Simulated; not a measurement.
# PCNH, B3LYP5: a self-consistent calculation at fixed positions

Program: an electronic-structure code (development build), plane waves with its own PAW datasets. The system is an isolated atom, molecule or cluster in a periodic box.

## Input

Lengths are in Å, energies in eV and positions fractional. Keys for the starting density, mixing and convergence are left out.

```yaml
crystal:
  lattice:
    - [7.804358, 0.0, 0.0]
    - [0.0, 9.8253, 0.0]
    - [0.0, 0.0, 9.370674]
  atoms:
    - { symbol: P, position: [0.538660791, 0.631051355, 0.618551972], spin: 0.0 }
    - { symbol: C, position: [0.533280639, 0.501791114, 0.561090153], spin: 0.0 }
    - { symbol: "N", position: [0.514516922, 0.368948645, 0.487057573], spin: 1.0 }
    - { symbol: H, position: [0.461339209, 0.388558807, 0.381448028], spin: 0.0 }
kpoints:
  mp_grid: { grid: [1, 1, 1], shift: [0, 0, 0] }
magnetization:
  spin_polarized: true
scf:
  occupations: { method: fermi_dirac, width: 0.0266 }
hamiltonian:
  pseudopotentials: { kind: paw }
  xc: b3lyp5
basis:
  ecutwfc: 420
```

## Result

- Free energy: -1405.9209 eV per cell, -351.4802 eV per atom (its zero depends on the PAW datasets)
- Valence electrons: 15
- k-points at the start of the run: 1
- Spin: collinear
- Total spin moment of the cell: about 1.0 μB

Electrons near each atom are the smooth valence density's integral over a sphere (radii in Å: P 1.39, C 1.06, N 1.02, H 0.66). The spheres may overlap, only waves up to 11 Å⁻¹ are summed, and the values aren't ionic charges. The spin moments are the program's own, from other spheres that don't overlap.

| Atom | Electrons | Spin moment, μB |
|---|---|---|
| P 1 | 5.42 | 0.03 |
| C 2 | 4.45 | -0.05 |
| N 3 | 4.88 | 0.25 |
| H 4 | 0.84 | -0.01 |

Long-wave Fourier components of the smooth valence density, as its integral over the cell times exp(-iG·r), in electrons:

| h k l | d, Å | Re | Im |
|---|---|---|---|
| 0 1 0 | 9.825 | -10.8 | -0.87 |
| 0 0 1 | 9.371 | -12.3 | 3.52 |
| 1 0 0 | 7.804 | -13.3 | 2.07 |
| 0 1 1 | 6.781 | 6.36 | -0.91 |
| 0 1 -1 | 6.781 | 11.5 | 4.23 |
| 1 1 0 | 6.111 | 9.15 | -0.41 |
| 1 -1 0 | 6.111 | 10.1 | -2.62 |
| 1 0 1 | 5.997 | 10.0 | -4.59 |
| 1 0 -1 | 5.997 | 12.0 | 1.30 |
| 1 1 1 | 5.119 | -4.89 | 1.28 |
| 1 1 -1 | 5.119 | -10.7 | -2.30 |
| 1 -1 1 | 5.119 | -9.74 | 5.51 |
| 1 -1 -1 | 5.119 | -6.73 | 0.41 |
| 0 2 0 | 4.913 | 2.74 | 1.51 |

This state isn't known to be the ground state.
